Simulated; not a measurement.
# Cs3Sb9, BLYP with spin-orbit coupling: a self-consistent calculation at fixed positions

Program: an electronic-structure code (development build), plane waves with its own PAW datasets. The cell is a known structure type with other elements put in, at an estimated volume. It was generated, and needn't be a real material.

## Input

Lengths are in Å, energies in eV and positions fractional. Keys for the starting density, mixing and convergence are left out.

```yaml
crystal:
  lattice:
    - [0.0, 6.954365, 0.0]
    - [6.954365, 0.0, 0.0]
    - [3.477183, 3.477183, -8.609467]
  atoms:
    - { symbol: Cs, position: [0.0, 0.0, 0.0] }
    - { symbol: Sb, position: [0.606, 0.299, 0.788] }
    - { symbol: Sb, position: [0.701, 0.394, 0.212] }
    - { symbol: Sb, position: [0.606, 0.913, 0.788] }
    - { symbol: Sb, position: [0.087, 0.394, 0.212] }
    - { symbol: Sb, position: [0.5, 0.5, 0.0] }
    - { symbol: Sb, position: [0.776, 0.562, 0.448] }
    - { symbol: Sb, position: [0.438, 0.224, 0.552] }
    - { symbol: Sb, position: [0.776, 0.99, 0.448] }
    - { symbol: Sb, position: [0.01, 0.224, 0.552] }
    - { symbol: Cs, position: [0.367, 0.867, 0.266] }
    - { symbol: Cs, position: [0.133, 0.633, 0.734] }
kpoints:
  mp_grid: { grid: [3, 3, 2], shift: [0.0, 0.0, 0.0] }
magnetization:
  noncollinear: true
  spin_orbit: true
scf:
  occupations: { method: gaussian, width: 0.0435 }
hamiltonian:
  pseudopotentials: { kind: paw_fr }
  xc: blyp
basis:
  ecutwfc: 420
```

## Result

- Free energy: -75611.1989 eV per cell, -6300.9332 eV per atom (its zero depends on the PAW datasets)
- Energy extrapolated to zero smearing: -75611.1943 eV per cell
- Valence electrons: 162
- k-points at the start of the run: 8
- Spin: spinor wavefunctions, with every site's spin moment under 0.01 μB

Electrons near each atom are the smooth valence density's integral over a sphere (radii in Å: Cs 1.40, Sb 1.40). The spheres may overlap, only waves up to 11 Å⁻¹ are summed, and the values aren't ionic charges.

| Atom | Electrons |
|---|---|
| Cs 1 | 6.69 |
| Sb 2 | 13.24 |
| Sb 3 | 13.24 |
| Sb 4 | 13.24 |
| Sb 5 | 13.24 |
| Sb 6 | 13.22 |
| Sb 7 | 13.16 |
| Sb 8 | 13.16 |
| Sb 9 | 13.16 |
| Sb 10 | 13.16 |
| Cs 11 | 6.69 |
| Cs 12 | 6.69 |

Long-wave Fourier components of the smooth valence density, as its integral over the cell times exp(-iG·r), in electrons:

| h k l | d, Å | Re | Im |
|---|---|---|---|
| 0 0 1 | 8.610 | -19.5 | 0.00 |
| 0 1 0 | 6.448 | -14.5 | -31.9 |
| 0 1 1 | 6.448 | -14.5 | 31.9 |
| 1 0 0 | 6.448 | -14.5 | 31.9 |
| 1 0 1 | 6.448 | -14.5 | -31.9 |
| 1 1 1 | 4.918 | 0.33 | 0.00 |
| 1 -1 0 | 4.918 | 0.33 | 0.00 |
| 0 1 2 | 4.427 | -13.3 | 6.47 |
| 0 1 -1 | 4.427 | -13.3 | -6.47 |
| 1 0 2 | 4.427 | -13.3 | -6.47 |
| 1 0 -1 | 4.427 | -13.3 | 6.47 |
| 0 0 2 | 4.305 | 2.04 | 0.00 |
| 1 1 0 | 4.270 | 3.77 | 0.00 |
| 1 1 2 | 4.270 | 3.77 | 0.00 |

This state isn't known to be the ground state.
